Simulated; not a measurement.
# Si4N4O2, HSE06: a self-consistent calculation at fixed positions

Program: an electronic-structure code (development build), plane waves with its own PAW datasets. The cell is a known structure type with other elements put in, at an estimated volume. It was generated, and needn't be a real material.

## Input

Lengths are in Å, energies in eV and positions fractional. Keys for the starting density, mixing and convergence are left out.

```yaml
crystal:
  lattice:
    - [4.531976, 2.796815, 0.0]
    - [4.531976, -2.796815, 0.0]
    - [0.0, 0.0, -4.968091]
  atoms:
    - { symbol: Si, position: [0.319, 0.029, 0.643] }
    - { symbol: Si, position: [0.681, 0.971, 0.143] }
    - { symbol: Si, position: [0.971, 0.681, 0.643] }
    - { symbol: Si, position: [0.029, 0.319, 0.143] }
    - { symbol: "N", position: [0.34, 0.056, 0.299] }
    - { symbol: "N", position: [0.66, 0.944, 0.799] }
    - { symbol: "N", position: [0.944, 0.66, 0.299] }
    - { symbol: "N", position: [0.056, 0.34, 0.799] }
    - { symbol: O, position: [0.272, 0.728, 0.77] }
    - { symbol: O, position: [0.728, 0.272, 0.27] }
kpoints:
  mp_grid: { grid: [2, 2, 2], shift: [0, 0, 0] }
magnetization:
  spin_polarized: false
scf:
  occupations: { method: fermi_dirac }
hamiltonian:
  pseudopotentials: { kind: paw }
  xc: hse06
basis:
  ecutwfc: 420
```

## Result

The hybrid ran on the mesh above. Its free energy and density were then corrected to a 4×4×4 mesh, by adding the change that a PBE run showed between the two meshes.

- Free energy: -5224.0547 eV per cell, -522.4055 eV per atom (its zero depends on the PAW datasets)
- Valence electrons: 48
- k-points at the start of the run: 6
- Spin: not polarised

Electrons near each atom are the smooth valence density's integral over a sphere (radii in Å: Si 1.40, N 1.02, O 0.95). The spheres may overlap, only waves up to 11 Å⁻¹ are summed, and the values aren't ionic charges.

| Atom | Electrons |
|---|---|
| Si 1 | 4.94 |
| Si 2 | 4.94 |
| Si 3 | 4.94 |
| Si 4 | 4.94 |
| N 5 | 5.24 |
| N 6 | 5.24 |
| N 7 | 5.24 |
| N 8 | 5.24 |
| O 9 | 5.71 |
| O 10 | 5.71 |

Long-wave Fourier components of the smooth valence density, as its integral over the cell times exp(-iG·r), in electrons:

| h k l | d, Å | Re | Im |
|---|---|---|---|
| 0 1 0 | 4.760 | 4.35 | 0.00 |
| 1 0 0 | 4.760 | 4.35 | 0.00 |
| 1 1 0 | 4.532 | -7.55 | 0.00 |
| 0 1 1 | 3.437 | -7.19 | -1.05 |
| 0 1 -1 | 3.437 | 7.19 | -1.05 |
| 1 0 1 | 3.437 | 7.19 | 1.05 |
| 1 0 -1 | 3.437 | -7.19 | 1.05 |
| 1 -1 0 | 2.797 | -11.8 | 0.00 |
| 1 2 0 | 2.658 | -9.29 | 0.00 |
| 2 1 0 | 2.658 | -9.29 | 0.00 |
| 0 0 2 | 2.484 | -17.8 | 7.16 |
| 1 -1 1 | 2.437 | -11.6 | 4.81 |
| 1 -1 -1 | 2.437 | 11.6 | 4.81 |
| 0 2 0 | 2.380 | -5.24 | 0.00 |

This state isn't known to be the ground state.
